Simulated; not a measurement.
# Lu2Si4C4, ωPBEh: a self-consistent calculation at fixed positions

Program: an electronic-structure code (development build), plane waves with its own PAW datasets. The cell is a known structure type with other elements put in, then strained and with its atoms displaced. It was generated, and needn't be a real material.

## Input

Lengths are in Å, energies in eV and positions fractional. Keys for the starting density, mixing and convergence are left out.

```yaml
crystal:
  lattice:
    - [6.095557, -0.044074, -0.053478]
    - [-0.044074, 5.904086, 0.015823]
    - [-0.034643, 0.01025, 3.810511]
  atoms:
    - { symbol: Lu, position: [0.996692, 0.99595, 0.994034] }
    - { symbol: Lu, position: [0.467604, 0.475909, 0.013292] }
    - { symbol: Si, position: [0.366008, 0.873089, 0.492906] }
    - { symbol: Si, position: [0.15334, 0.33545, 0.465912] }
    - { symbol: Si, position: [0.612248, 0.136096, 0.499975] }
    - { symbol: Si, position: [0.852234, 0.60823, 0.523324] }
    - { symbol: C, position: [0.176746, 0.660565, 0.47228] }
    - { symbol: C, position: [0.331401, 0.143263, 0.564594] }
    - { symbol: C, position: [0.822534, 0.347044, 0.493162] }
    - { symbol: C, position: [0.685085, 0.848097, 0.481421] }
kpoints:
  mp_grid: { grid: [2, 2, 3], shift: [0, 0, 0] }
magnetization:
  spin_polarized: false
scf:
  occupations: { method: fermi_dirac }
hamiltonian:
  pseudopotentials: { kind: paw }
  xc: wpbeh
basis:
  ecutwfc: 420
```

## Result

The hybrid ran on the mesh above. Its free energy and density were then corrected to a 3×3×5 mesh, by adding the change that a PBE run showed between the two meshes.

- Free energy: -32990.1105 eV per cell, -3299.0110 eV per atom (its zero depends on the PAW datasets)
- Valence electrons: 82
- k-points at the start of the run: 8
- Spin: not polarised

Electrons near each atom are the smooth valence density's integral over a sphere (radii in Å: Lu 1.40, Si 1.40, C 1.06). The spheres may overlap, only waves up to 11 Å⁻¹ are summed, and the values aren't ionic charges.

| Atom | Electrons |
|---|---|
| Lu 1 | 22.83 |
| Lu 2 | 22.92 |
| Si 3 | 5.17 |
| Si 4 | 4.70 |
| Si 5 | 5.11 |
| Si 6 | 4.99 |
| C 7 | 4.07 |
| C 8 | 4.58 |
| C 9 | 4.31 |
| C 10 | 4.14 |

Long-wave Fourier components of the smooth valence density, as its integral over the cell times exp(-iG·r), in electrons:

| h k l | d, Å | Re | Im |
|---|---|---|---|
| 1 0 0 | 6.094 | -0.31 | -4.24 |
| 0 1 0 | 5.904 | 0.75 | -3.40 |
| 1 -1 0 | 4.272 | 33.6 | -0.02 |
| 1 1 0 | 4.210 | 31.8 | 7.35 |
| 0 0 1 | 3.810 | 20.2 | -0.95 |
| 1 0 -1 | 3.257 | 0.68 | -4.95 |
| 0 1 1 | 3.209 | 0.63 | 0.71 |
| 1 0 1 | 3.205 | 0.78 | -1.99 |
| 0 1 -1 | 3.194 | -0.71 | -5.03 |
| 2 0 0 | 3.047 | 26.4 | 7.95 |
| 0 2 0 | 2.952 | 29.5 | 5.95 |
| 1 -1 -1 | 2.866 | 35.5 | 1.46 |
| 1 1 -1 | 2.837 | 34.8 | 8.26 |
| 1 -1 1 | 2.821 | 38.3 | 1.14 |

This state isn't known to be the ground state.
